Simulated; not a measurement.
# Be7Fe4, r2SCAN: a self-consistent calculation at fixed positions

Program: an electronic-structure code (development build), plane waves with its own PAW datasets. The cell is a crystal's, with a point defect. It was generated, and needn't be a real material.

## Input

Lengths are in Å, energies in eV and positions fractional. Keys for the starting density, mixing and convergence are left out.

```yaml
crystal:
  lattice:
    - [4.161096, 0.03169, 0.022302]
    - [-2.053104, 3.661952, 0.011567]
    - [0.036287, 0.042681, 6.898252]
  atoms:
    - { symbol: Be, position: [0.781609, 0.63979, 0.279647] }
    - { symbol: Be, position: [0.20309, 0.829654, 0.765677] }
    - { symbol: Be, position: [0.341867, 0.122966, 0.225148] }
    - { symbol: Be, position: [0.787554, 0.14906, 0.285358] }
    - { symbol: Be, position: [0.640151, 0.807981, 0.765668] }
    - { symbol: Be, position: [0.995363, 0.982714, 0.02343] }
    - { symbol: Be, position: [0.032332, 0.034111, 0.490932] }
    - { symbol: Fe, position: [0.372994, 0.722394, 0.057458] }
    - { symbol: Fe, position: [0.700904, 0.345222, 0.535867] }
    - { symbol: Fe, position: [0.410754, 0.735284, 0.433219] }
    - { symbol: Fe, position: [0.588945, 0.340556, 0.909176] }
kpoints:
  mp_grid: { grid: [5, 5, 3], shift: [0.5, 0.0, 0.0] }
magnetization:
  spin_polarized: false
scf:
  occupations: { method: fermi_dirac, width: 0.0547 }
  lower_state_search: "off"
hamiltonian:
  pseudopotentials: { kind: paw }
  xc: r2scan
basis:
  ecutwfc: 500
```

## Result

- Free energy: -18591.3296 eV per cell, -1690.1209 eV per atom (its zero depends on the PAW datasets)
- Energy extrapolated to zero smearing: -18591.2652 eV per cell
- Valence electrons: 78
- k-points at the start of the run: 38
- Spin: not polarised

Electrons near each atom are the smooth valence density's integral over a sphere (radii in Å: Be 1.31, Fe 1.40). The spheres may overlap, only waves up to 11 Å⁻¹ are summed, and the values aren't ionic charges.

| Atom | Electrons |
|---|---|
| Be 1 | 2.81 |
| Be 2 | 2.30 |
| Be 3 | 2.78 |
| Be 4 | 3.12 |
| Be 5 | 2.41 |
| Be 6 | 2.41 |
| Be 7 | 2.35 |
| Fe 8 | 16.11 |
| Fe 9 | 16.09 |
| Fe 10 | 16.23 |
| Fe 11 | 15.90 |

Long-wave Fourier components of the smooth valence density, as its integral over the cell times exp(-iG·r), in electrons:

| h k l | d, Å | Re | Im |
|---|---|---|---|
| 0 0 1 | 6.898 | -1.75 | -1.88 |
| 0 1 0 | 3.677 | -14.0 | 4.91 |
| 1 0 0 | 3.645 | -32.8 | 3.74 |
| 1 -1 0 | 3.598 | -18.9 | -1.88 |
| 0 0 2 | 3.449 | 31.4 | 7.62 |
| 0 1 1 | 3.262 | 15.3 | -2.30 |
| 1 0 1 | 3.243 | -14.2 | -7.85 |
| 0 1 -1 | 3.229 | -14.4 | 5.62 |
| 1 0 -1 | 3.202 | 6.74 | -8.78 |
| 1 -1 1 | 3.194 | 21.0 | 0.91 |
| 1 -1 -1 | 3.186 | -9.64 | -4.43 |
| 0 1 2 | 2.531 | -6.22 | 0.68 |
| 1 0 2 | 2.524 | -18.6 | -6.66 |
| 0 1 -2 | 2.500 | -12.2 | 4.91 |

This state isn't known to be the ground state.
